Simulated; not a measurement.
# Mo6NaSe8, PBE: a self-consistent calculation at fixed positions

Program: an electronic-structure code (development build), plane waves with its own PAW datasets. The cell is a slab in vacuum. It was generated, and needn't be a real material.

## Input

Lengths are in Å, energies in eV and positions fractional. Keys for the starting density, mixing and convergence are left out.

```yaml
crystal:
  lattice:
    - [9.493204, 0.0, 0.0]
    - [4.816569, -7.984879, 0.0]
    - [0.0, 0.0, 14.501892]
  atoms:
    - { symbol: Mo, position: [0.808417, 0.031739, 0.161833] }
    - { symbol: Mo, position: [0.994641, 0.702143, 0.192909] }
    - { symbol: Mo, position: [0.664453, 0.812171, 0.167523] }
    - { symbol: Mo, position: [0.520208, 0.316653, 0.062499] }
    - { symbol: Mo, position: [0.31339, 0.636233, 0.062974] }
    - { symbol: Mo, position: [0.676445, 0.493069, 0.085688] }
    - { symbol: Na, position: [0.178561, 0.171766, 0.121218] }
    - { symbol: Se, position: [0.498008, 0.15486, 0.197263] }
    - { symbol: Se, position: [0.154332, 0.872651, 0.183937] }
    - { symbol: Se, position: [0.858675, 0.510144, 0.174857] }
    - { symbol: Se, position: [0.857427, 0.207269, 0.068923] }
    - { symbol: Se, position: [0.202503, 0.448566, 0.045263] }
    - { symbol: Se, position: [0.414691, 0.888214, 0.069229] }
    - { symbol: Se, position: [0.845756, 0.841171, 0.035306] }
    - { symbol: Se, position: [0.511998, 0.491968, 0.188941] }
kpoints:
  mp_grid: { grid: [3, 3, 1], shift: [0.5, 0.5, 0.0] }
magnetization:
  spin_polarized: false
scf:
  occupations: { method: fermi_dirac }
  lower_state_search: "off"
hamiltonian:
  pseudopotentials: { kind: paw }
  xc: pbe
basis:
  ecutwfc: 420
```

## Result

- Free energy: -74969.8911 eV per cell, -4997.9927 eV per atom (its zero depends on the PAW datasets)
- Energy extrapolated to zero smearing: -74969.6784 eV per cell
- Valence electrons: 221
- k-points at the start of the run: 5
- Spin: not polarised

Electrons near each atom are the smooth valence density's integral over a sphere (radii in Å: Mo 1.40, Na 1.40, Se 1.40). The spheres may overlap, only waves up to 11 Å⁻¹ are summed, and the values aren't ionic charges.

| Atom | Electrons |
|---|---|
| Mo 1 | 12.71 |
| Mo 2 | 12.45 |
| Mo 3 | 12.52 |
| Mo 4 | 12.72 |
| Mo 5 | 12.61 |
| Mo 6 | 13.20 |
| Na 7 | 8.32 |
| Se 8 | 15.05 |
| Se 9 | 14.99 |
| Se 10 | 15.40 |
| Se 11 | 15.37 |
| Se 12 | 15.05 |
| Se 13 | 14.98 |
| Se 14 | 15.01 |
| Se 15 | 15.53 |

Long-wave Fourier components of the smooth valence density, as its integral over the cell times exp(-iG·r), in electrons:

| h k l | d, Å | Re | Im |
|---|---|---|---|
| 0 0 1 | 14.502 | 145 | -138 |
| 1 1 0 | 8.192 | 15.4 | 22.1 |
| 1 0 0 | 8.129 | -11.6 | 19.2 |
| 0 1 0 | 7.985 | -10.3 | 13.1 |
| 0 0 2 | 7.251 | 6.61 | -146 |
| 1 1 1 | 7.132 | 23.5 | 4.53 |
| 1 1 -1 | 7.132 | 1.67 | 20.6 |
| 1 0 1 | 7.091 | 8.58 | 16.3 |
| 1 0 -1 | 7.091 | -24.5 | 1.88 |
| 0 1 1 | 6.995 | 0.88 | 7.65 |
| 0 1 -1 | 6.995 | -20.4 | 1.92 |
| 1 1 2 | 5.429 | 8.83 | -11.7 |
| 1 1 -2 | 5.429 | 3.38 | 12.9 |
| 1 0 2 | 5.411 | 13.4 | -1.22 |

This state isn't known to be the ground state.
